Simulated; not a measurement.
# Y4Pd4Dy2, revPBE: a self-consistent calculation at fixed positions

Program: an electronic-structure code (development build), plane waves with its own PAW datasets. The cell is a known structure type with other elements put in, at an estimated volume. It was generated, and needn't be a real material.

## Input

Lengths are in Å, energies in eV and positions fractional. Keys for the starting density, mixing and convergence are left out.

```yaml
crystal:
  lattice:
    - [7.943205, 0.0, 0.0]
    - [0.0, 7.943205, 0.0]
    - [0.0, 0.0, 3.896248]
  atoms:
    - { symbol: "Y", position: [0.17159, 0.67159, 0.5] }
    - { symbol: "Y", position: [0.32841, 0.17159, 0.5] }
    - { symbol: "Y", position: [0.82841, 0.32841, 0.5] }
    - { symbol: "Y", position: [0.67159, 0.82841, 0.5] }
    - { symbol: Pd, position: [0.37839, 0.87839, 0.0] }
    - { symbol: Pd, position: [0.12161, 0.37839, 0.0] }
    - { symbol: Pd, position: [0.62161, 0.12161, 0.0] }
    - { symbol: Pd, position: [0.87839, 0.62161, 0.0] }
    - { symbol: Dy, position: [0.0, 0.0, 0.0] }
    - { symbol: Dy, position: [0.5, 0.5, 0.0] }
kpoints:
  mp_grid: { grid: [3, 3, 5], shift: [0.5, 0.5, 0.0] }
magnetization:
  spin_polarized: false
scf:
  occupations: { method: fermi_dirac, width: 0.0398 }
  lower_state_search: "off"
hamiltonian:
  pseudopotentials: { kind: paw }
  xc: revpbe
basis:
  ecutwfc: 420
```

## Result

- Free energy: -64553.5001 eV per cell, -6455.3500 eV per atom (its zero depends on the PAW datasets)
- Energy extrapolated to zero smearing: -64553.2714 eV per cell
- Valence electrons: 156
- k-points at the start of the run: 9
- Spin: not polarised

Electrons near each atom are the smooth valence density's integral over a sphere (radii in Å: Y 1.40, Pd 1.40, Dy 1.40). The spheres may overlap, only waves up to 11 Å⁻¹ are summed, and the values aren't ionic charges.

| Atom | Electrons |
|---|---|
| Y 1 | 8.82 |
| Y 2 | 8.82 |
| Y 3 | 8.82 |
| Y 4 | 8.82 |
| Pd 5 | 17.32 |
| Pd 6 | 17.32 |
| Pd 7 | 17.32 |
| Pd 8 | 17.32 |
| Dy 9 | 17.90 |
| Dy 10 | 17.90 |

Long-wave Fourier components of the smooth valence density, as its integral over the cell times exp(-iG·r), in electrons:

| h k l | d, Å | Re | Im |
|---|---|---|---|
| 1 1 0 | 5.617 | -6.44 | 0.00 |
| 1 -1 0 | 5.617 | -6.44 | 0.00 |
| 0 2 0 | 3.972 | 17.1 | 0.00 |
| 2 0 0 | 3.972 | 17.1 | 0.00 |
| 0 0 1 | 3.896 | 58.0 | 0.00 |
| 1 2 0 | 3.552 | 18.1 | 0.00 |
| 1 -2 0 | 3.552 | -18.1 | 0.00 |
| 2 1 0 | 3.552 | -18.1 | 0.00 |
| 2 -1 0 | 3.552 | 18.1 | 0.00 |
| 1 1 1 | 3.201 | 5.96 | 0.00 |
| 1 1 -1 | 3.201 | 5.96 | 0.00 |
| 1 -1 1 | 3.201 | 5.96 | 0.00 |
| 1 -1 -1 | 3.201 | 5.96 | 0.00 |
| 2 2 0 | 2.808 | 30.1 | 0.00 |

This state isn't known to be the ground state.
